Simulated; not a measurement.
# Mo4Se4S4Ga, r2SCAN +U: a self-consistent calculation at fixed positions

Program: an electronic-structure code (development build), plane waves with its own PAW datasets. The cell is disordered. It was generated, and needn't be a real material.

## Input

Lengths are in Å, energies in eV and positions fractional. Keys for the starting density, mixing and convergence are left out.

```yaml
crystal:
  lattice:
    - [6.205302, -0.641414, 1.068027]
    - [-0.010419, 7.227492, -1.512882]
    - [-0.11736, -0.00531, 6.311445]
  atoms:
    - { symbol: Mo, position: [0.553869, 0.767629, 0.808887] }
    - { symbol: Mo, position: [0.124204, 0.185653, 0.000846] }
    - { symbol: Mo, position: [0.993804, 0.121594, 0.505715] }
    - { symbol: Mo, position: [0.708577, 0.456115, 0.134781] }
    - { symbol: Se, position: [0.130437, 0.548307, 0.872769] }
    - { symbol: Se, position: [0.388082, 0.38861, 0.511863] }
    - { symbol: Se, position: [0.544269, 0.145955, 0.726271] }
    - { symbol: Se, position: [0.680072, 0.060899, 0.177209] }
    - { symbol: S, position: [0.022602, 0.809794, 0.698191] }
    - { symbol: S, position: [0.43999, 0.827046, 0.409008] }
    - { symbol: S, position: [0.184206, 0.861272, 0.15307] }
    - { symbol: S, position: [0.789189, 0.452565, 0.668234] }
    - { symbol: Ga, position: [0.129585, 0.550703, 0.309311] }
kpoints:
  mp_grid: { grid: [3, 3, 3], shift: [0.5, 0.5, 0.0] }
magnetization:
  spin_polarized: false
scf:
  occupations: { method: cold, width: 0.1032 }
  lower_state_search: "off"
hamiltonian:
  pseudopotentials: { kind: paw }
  xc: r2scan
  hubbard:
    projectors: all-electron-ortho-atomic
    sites: [{ species: Mo, l: d, u_eff: 2.01 }]
total_charge: 2
basis:
  ecutwfc: 500
```

## Result

- Free energy: -49193.3831 eV per cell, -3784.1064 eV per atom (its zero depends on the PAW datasets)
- Energy extrapolated to zero smearing: -49193.3829 eV per cell
- Valence electrons: 155
- k-points at the start of the run: 14
- Spin: not polarised

Electrons near each atom are the smooth valence density's integral over a sphere (radii in Å: Mo 1.40, Se 1.40, S 1.32, Ga 1.40). The spheres may overlap, only waves up to 11 Å⁻¹ are summed, and the values aren't ionic charges.

| Atom | Electrons |
|---|---|
| Mo 1 | 11.93 |
| Mo 2 | 11.95 |
| Mo 3 | 11.96 |
| Mo 4 | 11.94 |
| Se 5 | 14.85 |
| Se 6 | 14.80 |
| Se 7 | 14.73 |
| Se 8 | 14.75 |
| S 9 | 5.05 |
| S 10 | 5.02 |
| S 11 | 5.12 |
| S 12 | 5.13 |
| Ga 13 | 11.70 |

Eigenvalues of the Hubbard occupation matrices (for one spin):

- Mo 1 4d: 0.23 0.25 0.36 0.68 0.88
- Mo 2 4d: 0.16 0.32 0.42 0.76 0.79
- Mo 3 4d: 0.24 0.28 0.33 0.74 0.82
- Mo 4 4d: 0.16 0.24 0.38 0.78 0.88

Long-wave Fourier components of the smooth valence density, as its integral over the cell times exp(-iG·r), in electrons:

| h k l | d, Å | Re | Im |
|---|---|---|---|
| 0 1 0 | 7.184 | -7.98 | -17.7 |
| 1 0 0 | 6.221 | -3.52 | -5.99 |
| 0 0 1 | 6.128 | 2.47 | 6.53 |
| 0 1 -1 | 5.170 | 3.87 | 6.88 |
| 1 -1 0 | 4.975 | -15.4 | 15.7 |
| 1 0 1 | 4.671 | 12.1 | -3.06 |
| 1 1 0 | 4.471 | -3.14 | 19.6 |
| 1 -1 1 | 4.394 | -11.1 | 4.26 |
| 0 1 1 | 4.280 | -1.60 | 7.09 |
| 1 0 -1 | 4.113 | 2.10 | 16.7 |
| 1 1 -1 | 3.658 | -9.58 | -0.37 |
| 0 2 0 | 3.592 | 16.2 | -19.1 |
| 1 1 1 | 3.567 | -11.5 | -22.1 |
| 1 -1 -1 | 3.486 | -17.7 | -3.56 |

This state isn't known to be the ground state.
